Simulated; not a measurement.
# Si2Co2Y, r2SCAN0: a self-consistent calculation at fixed positions

Program: an electronic-structure code (development build), plane waves with its own PAW datasets. The cell is a known structure type with other elements put in, at an estimated volume. It was generated, and needn't be a real material.

## Input

Lengths are in Å, energies in eV and positions fractional. Keys for the starting density, mixing and convergence are left out.

```yaml
crystal:
  lattice:
    - [0.0, 3.93633, 0.0]
    - [3.93633, 0.0, 0.0]
    - [1.968165, 1.968165, -4.747657]
  atoms:
    - { symbol: Si, position: [0.37, 0.37, 0.26], spin: 0.0 }
    - { symbol: Si, position: [0.63, 0.63, 0.74], spin: 0.0 }
    - { symbol: Co, position: [0.75, 0.25, 0.5], spin: 3.0 }
    - { symbol: Co, position: [0.25, 0.75, 0.5], spin: -3.0 }
    - { symbol: "Y", position: [0.0, 0.0, 0.0], spin: 0.0 }
kpoints:
  mp_grid: { grid: [5, 5, 4], shift: [0, 0, 0] }
magnetization:
  spin_polarized: true
scf:
  occupations: { method: fermi_dirac, width: 0.0106 }
hamiltonian:
  pseudopotentials: { kind: paw }
  xc: r2scan0
basis:
  ecutwfc: 500
```

## Result

- Free energy: -15398.3915 eV per cell, -3079.6783 eV per atom (its zero depends on the PAW datasets)
- Energy extrapolated to zero smearing: -15398.3915 eV per cell
- Valence electrons: 53
- k-points at the start of the run: 33
- Spin: collinear
- Total spin moment of the cell: about 0.0 μB

Electrons near each atom are the smooth valence density's integral over a sphere (radii in Å: Si 1.40, Co 1.39, Y 1.40). The spheres may overlap, only waves up to 11 Å⁻¹ are summed, and the values aren't ionic charges. The spin moments are the program's own, from other spheres that don't overlap.

| Atom | Electrons | Spin moment, μB |
|---|---|---|
| Si 1 | 3.87 | 0.00 |
| Si 2 | 3.87 | 0.00 |
| Co 3 | 17.11 | 1.65 |
| Co 4 | 17.11 | -1.66 |
| Y 5 | 8.92 | 0.00 |

Long-wave Fourier components of the smooth valence density, as its integral over the cell times exp(-iG·r), in electrons:

| h k l | d, Å | Re | Im |
|---|---|---|---|
| 0 0 1 | 4.748 | -22.3 | 0.00 |
| 0 1 0 | 3.636 | 4.08 | 0.00 |
| 0 1 1 | 3.636 | 4.08 | 0.00 |
| 1 0 0 | 3.636 | 4.08 | 0.00 |
| 1 0 1 | 3.636 | 4.08 | 0.00 |
| 1 1 1 | 2.783 | -17.8 | 0.00 |
| 1 -1 0 | 2.783 | -17.8 | 0.00 |
| 0 1 2 | 2.467 | 4.81 | 0.00 |
| 0 1 -1 | 2.467 | 4.81 | 0.00 |
| 1 0 2 | 2.467 | 4.81 | 0.00 |
| 1 0 -1 | 2.467 | 4.81 | 0.00 |
| 1 1 0 | 2.401 | 25.8 | 0.00 |
| 1 1 2 | 2.401 | 25.8 | 0.00 |
| 1 -1 1 | 2.401 | 25.8 | 0.00 |

This state isn't known to be the ground state.
